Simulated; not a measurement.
# Ni2S4, PBE: a self-consistent calculation at fixed positions

Program: an electronic-structure code (development build), plane waves with its own PAW datasets. The cell is a known structure type with other elements put in, then strained and with its atoms displaced. It was generated, and needn't be a real material.

## Input

Lengths are in Å, energies in eV and positions fractional. Keys for the starting density, mixing and convergence are left out.

```yaml
crystal:
  lattice:
    - [4.67557, -0.006771, -0.006985]
    - [-0.008346, 5.752939, 0.004957]
    - [-0.005205, 0.002997, 3.479907]
  atoms:
    - { symbol: Ni, position: [0.992056, 0.015354, 0.986383], spin: 2.0 }
    - { symbol: Ni, position: [0.475376, 0.520056, 0.495473], spin: 2.0 }
    - { symbol: S, position: [0.873137, 0.605919, 0.032869] }
    - { symbol: S, position: [0.156941, 0.360285, 0.986507] }
    - { symbol: S, position: [0.338277, 0.875209, 0.555241] }
    - { symbol: S, position: [0.699827, 0.126796, 0.49003] }
kpoints:
  mp_grid: { grid: [4, 3, 5], shift: [0.5, 0.5, 0.0] }
magnetization:
  spin_polarized: true
scf:
  occupations: { method: fermi_dirac }
hamiltonian:
  pseudopotentials: { kind: paw }
  xc: pbe
basis:
  ecutwfc: 420
```

## Result

- Free energy: -15288.2101 eV per cell, -2548.0350 eV per atom (its zero depends on the PAW datasets)
- Energy extrapolated to zero smearing: -15288.1320 eV per cell
- Valence electrons: 60
- k-points at the start of the run: 30
- Spin: collinear
- Total spin moment of the cell: about 0.1 μB

Electrons near each atom are the smooth valence density's integral over a sphere (radii in Å: Ni 1.38, S 1.32). The spheres may overlap, only waves up to 11 Å⁻¹ are summed, and the values aren't ionic charges. The spin moments are the program's own, from other spheres that don't overlap.

| Atom | Electrons | Spin moment, μB |
|---|---|---|
| Ni 1 | 17.93 | -0.09 |
| Ni 2 | 17.62 | 0.18 |
| S 3 | 5.55 | 0.01 |
| S 4 | 5.72 | 0.01 |
| S 5 | 5.40 | 0.00 |
| S 6 | 5.36 | -0.01 |

Long-wave Fourier components of the smooth valence density, as its integral over the cell times exp(-iG·r), in electrons:

| h k l | d, Å | Re | Im |
|---|---|---|---|
| 0 1 0 | 5.753 | -0.03 | -0.24 |
| 1 0 0 | 4.676 | 1.88 | -1.72 |
| 1 -1 0 | 3.634 | 23.0 | 6.79 |
| 1 1 0 | 3.623 | 25.1 | -0.68 |
| 0 0 1 | 3.480 | 0.07 | 1.32 |
| 0 1 1 | 2.980 | 19.8 | -1.02 |
| 0 1 -1 | 2.975 | 20.0 | -5.60 |
| 0 2 0 | 2.877 | 26.0 | -5.91 |
| 1 0 -1 | 2.796 | 29.4 | 1.15 |
| 1 0 1 | 2.788 | 31.5 | 2.98 |
| 1 -1 -1 | 2.518 | 4.15 | -2.39 |
| 1 1 -1 | 2.511 | -5.36 | -1.95 |
| 1 -1 1 | 2.509 | 3.30 | -1.70 |
| 1 1 1 | 2.508 | -3.94 | 0.07 |

This state isn't known to be the ground state.
